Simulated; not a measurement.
# Pr2Rh6B4, a composed functional: a self-consistent calculation at fixed positions

Program: an electronic-structure code (development build), plane waves with its own PAW datasets. The cell is strained, with displaced atoms. It was generated, and needn't be a real material.

## Input

Lengths are in Å, energies in eV and positions fractional. Keys for the starting density, mixing and convergence are left out.

```yaml
crystal:
  lattice:
    - [2.802045, 4.793223, -0.012964]
    - [-2.746233, 4.761001, -0.036905]
    - [0.027221, -0.032737, 6.339707]
  atoms:
    - { symbol: Pr, position: [0.008765, 0.016211, 0.993129] }
    - { symbol: Pr, position: [0.995222, 0.002934, 0.508871] }
    - { symbol: Rh, position: [0.489321, 0.505547, 0.250897] }
    - { symbol: Rh, position: [0.496291, 0.489961, 0.772604] }
    - { symbol: Rh, position: [0.506953, 0.977839, 0.243626] }
    - { symbol: Rh, position: [0.506121, 0.980331, 0.766612] }
    - { symbol: Rh, position: [0.996227, 0.503545, 0.248491] }
    - { symbol: Rh, position: [0.988571, 0.518728, 0.760063] }
    - { symbol: B, position: [0.337481, 0.322326, 0.000359] }
    - { symbol: B, position: [0.319688, 0.339632, 0.511838] }
    - { symbol: B, position: [0.686582, 0.65651, 0.994527] }
    - { symbol: B, position: [0.667367, 0.647767, 0.496822] }
kpoints:
  mp_grid: { grid: [4, 4, 3], shift: [0.5, 0.5, 0.5] }
magnetization:
  spin_polarized: false
scf:
  occupations: { method: methfessel_paxton, width: 0.0132 }
  lower_state_search: "off"
hamiltonian:
  pseudopotentials: { kind: paw }
  xc:
    exchange: { pbe: { weight: 1.0, kappa: 0.496, mu: 0.106 } }
    correlation: pbe
basis:
  ecutwfc: 420
```

## Result

- Free energy: -52110.7448 eV per cell, -4342.5621 eV per atom (its zero depends on the PAW datasets)
- Energy extrapolated to zero smearing: -52110.7447 eV per cell
- Valence electrons: 140
- k-points at the start of the run: 24
- Spin: not polarised

Electrons near each atom are the smooth valence density's integral over a sphere (radii in Å: Pr 1.40, Rh 1.40, B 1.15). The spheres may overlap, only waves up to 11 Å⁻¹ are summed, and the values aren't ionic charges.

| Atom | Electrons |
|---|---|
| Pr 1 | 10.48 |
| Pr 2 | 10.43 |
| Rh 3 | 16.47 |
| Rh 4 | 16.53 |
| Rh 5 | 16.46 |
| Rh 6 | 16.53 |
| Rh 7 | 16.49 |
| Rh 8 | 16.58 |
| B 9 | 2.92 |
| B 10 | 2.68 |
| B 11 | 3.08 |
| B 12 | 2.79 |

Long-wave Fourier components of the smooth valence density, as the integral over the cell of the density times exp(-iG·r), in electrons:

| h k l | d, Å | Re | Im |
|---|---|---|---|
| 0 0 1 | 6.339 | 5.39 | 1.00 |
| 1 0 0 | 4.822 | -14.0 | 1.08 |
| 1 1 0 | 4.777 | -14.4 | -1.70 |
| 0 1 0 | 4.773 | -14.8 | 3.93 |
| 1 0 1 | 3.842 | -3.63 | 0.48 |
| 0 1 -1 | 3.837 | -0.96 | -1.37 |
| 1 1 -1 | 3.834 | 0.06 | -1.67 |
| 1 0 -1 | 3.834 | -1.62 | -1.17 |
| 1 1 1 | 3.796 | -2.85 | -0.47 |
| 0 1 1 | 3.790 | -0.23 | 0.46 |
| 0 0 2 | 3.170 | -48.4 | 5.71 |
| 2 1 0 | 2.776 | -5.87 | -2.40 |
| 1 -1 0 | 2.774 | -5.42 | 1.83 |
| 1 2 0 | 2.748 | -5.57 | -8.49 |

This state isn't known to be the ground state. Spin polarisation was switched off, and a magnetic state may lie much lower.
